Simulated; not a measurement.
# Bi2Ag2K4, a composed functional: a self-consistent calculation at fixed positions

Program: an electronic-structure code (development build), plane waves with its own PAW datasets. The cell is strained, with displaced atoms. It was generated, and needn't be a real material.

## Input

Lengths are in Å, energies in eV and positions fractional. Keys for the starting density, mixing and convergence are left out.

```yaml
crystal:
  lattice:
    - [5.260663, 4.008112, 0.14661]
    - [5.257574, -4.00422, 0.129684]
    - [-0.165619, -0.012785, -6.318622]
  atoms:
    - { symbol: Bi, position: [0.227603, 0.80202, 0.763752] }
    - { symbol: Bi, position: [0.761171, 0.251383, 0.259176] }
    - { symbol: Ag, position: [0.491802, 0.47911, 0.020122] }
    - { symbol: Ag, position: [0.511581, 0.48523, 0.508277] }
    - { symbol: K, position: [0.659587, 0.972434, 0.730616] }
    - { symbol: K, position: [0.310621, 0.037203, 0.203776] }
    - { symbol: K, position: [0.933846, 0.696328, 0.277507] }
    - { symbol: K, position: [0.0291, 0.321855, 0.798081] }
kpoints:
  mp_grid: { grid: [3, 3, 3], shift: [0.0, 0.5, 0.0] }
magnetization:
  spin_polarized: false
scf:
  occupations: { method: fermi_dirac }
  lower_state_search: "off"
hamiltonian:
  pseudopotentials: { kind: paw }
  xc: { exchange: r2scan, correlation: pbe }
basis:
  ecutwfc: 500
```

## Result

- Free energy: -46197.9435 eV per cell, -5774.7429 eV per atom (its zero depends on the PAW datasets)
- Energy extrapolated to zero smearing: -46197.9434 eV per cell
- Valence electrons: 104
- k-points at the start of the run: 14
- Spin: not polarised

Electrons near each atom are the smooth valence density's integral over a sphere (radii in Å: Bi 1.40, Ag 1.40, K 1.40). The spheres may overlap, only waves up to 11 Å⁻¹ are summed, and the values aren't ionic charges.

| Atom | Electrons |
|---|---|
| Bi 1 | 12.98 |
| Bi 2 | 13.14 |
| Ag 3 | 18.14 |
| Ag 4 | 18.12 |
| K 5 | 7.85 |
| K 6 | 7.86 |
| K 7 | 7.85 |
| K 8 | 7.85 |

Long-wave Fourier components of the smooth valence density, as the integral over the cell of the density times exp(-iG·r), in electrons:

| h k l | d, Å | Re | Im |
|---|---|---|---|
| 1 0 0 | 6.373 | -24.1 | 1.46 |
| 0 1 0 | 6.370 | -21.1 | -4.61 |
| 0 0 1 | 6.312 | 2.45 | -1.23 |
| 1 1 0 | 5.254 | 38.8 | -0.94 |
| 1 0 -1 | 4.566 | -13.7 | -7.84 |
| 0 1 -1 | 4.549 | 13.9 | -7.01 |
| 0 1 1 | 4.421 | -11.5 | 2.05 |
| 1 0 1 | 4.408 | 14.9 | -5.73 |
| 1 1 -1 | 4.146 | -2.23 | -0.73 |
| 1 -1 0 | 4.006 | 5.47 | -8.36 |
| 1 1 1 | 3.938 | 0.30 | -3.29 |
| 1 -1 -1 | 3.389 | 15.7 | 4.39 |
| 1 -1 1 | 3.376 | -16.9 | -2.12 |
| 2 1 0 | 3.210 | -38.3 | -4.63 |

This state isn't known to be the ground state.
